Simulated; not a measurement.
# Ir4K2, PBE: a self-consistent calculation at fixed positions

Program: an electronic-structure code (development build), plane waves with its own PAW datasets. The cell is a known structure type with other elements put in, then strained and with its atoms displaced. It was generated, and needn't be a real material.

## Input

Lengths are in Å, energies in eV and positions fractional. Keys for the starting density, mixing and convergence are left out.

```yaml
crystal:
  lattice:
    - [0.051652, 4.106529, 4.000364]
    - [4.226776, 0.07126, 3.980757]
    - [4.104373, 3.964518, 0.193663]
  atoms:
    - { symbol: Ir, position: [0.596139, 0.617336, 0.626869] }
    - { symbol: Ir, position: [0.111958, 0.656929, 0.607755] }
    - { symbol: Ir, position: [0.591103, 0.594569, 0.156996] }
    - { symbol: Ir, position: [0.590117, 0.110557, 0.674115] }
    - { symbol: K, position: [0.010701, 0.984386, 0.019597] }
    - { symbol: K, position: [0.268588, 0.248395, 0.23074] }
kpoints:
  mp_grid: { grid: [4, 4, 4], shift: [0.0, 0.5, 0.5] }
magnetization:
  spin_polarized: false
scf:
  occupations: { method: fermi_dirac }
  lower_state_search: "off"
hamiltonian:
  pseudopotentials: { kind: paw }
  xc: pbe
basis:
  ecutwfc: 420
```

## Result

- Free energy: -50812.2270 eV per cell, -8468.7045 eV per atom (its zero depends on the PAW datasets)
- Energy extrapolated to zero smearing: -50812.0486 eV per cell
- Valence electrons: 86
- k-points at the start of the run: 32
- Spin: not polarised

Electrons near each atom are the smooth valence density's integral over a sphere (radii in Å: Ir 1.40, K 1.40). The spheres may overlap, only waves up to 11 Å⁻¹ are summed, and the values aren't ionic charges.

| Atom | Electrons |
|---|---|
| Ir 1 | 15.68 |
| Ir 2 | 15.70 |
| Ir 3 | 15.75 |
| Ir 4 | 15.70 |
| K 5 | 7.98 |
| K 6 | 7.99 |

Long-wave Fourier components of the smooth valence density, as its integral over the cell times exp(-iG·r), in electrons:

| h k l | d, Å | Re | Im |
|---|---|---|---|
| 1 1 1 | 4.752 | -12.6 | -12.7 |
| 1 0 0 | 4.670 | -17.4 | 6.15 |
| 0 1 0 | 4.631 | -11.3 | 12.9 |
| 0 0 1 | 4.448 | -10.8 | 10.9 |
| 0 1 1 | 4.136 | 2.21 | -1.26 |
| 1 0 1 | 3.995 | -1.61 | -1.24 |
| 1 1 0 | 3.887 | 5.35 | 1.50 |
| 1 -1 0 | 2.901 | 9.91 | -3.76 |
| 1 2 1 | 2.897 | 9.06 | -1.65 |
| 2 1 1 | 2.865 | 9.08 | 0.20 |
| 1 1 2 | 2.846 | 9.05 | -4.21 |
| 1 0 -1 | 2.772 | 8.45 | 2.04 |
| 0 1 -1 | 2.713 | 9.70 | -8.52 |
| 1 2 2 | 2.503 | 17.6 | -13.7 |

This state isn't known to be the ground state.
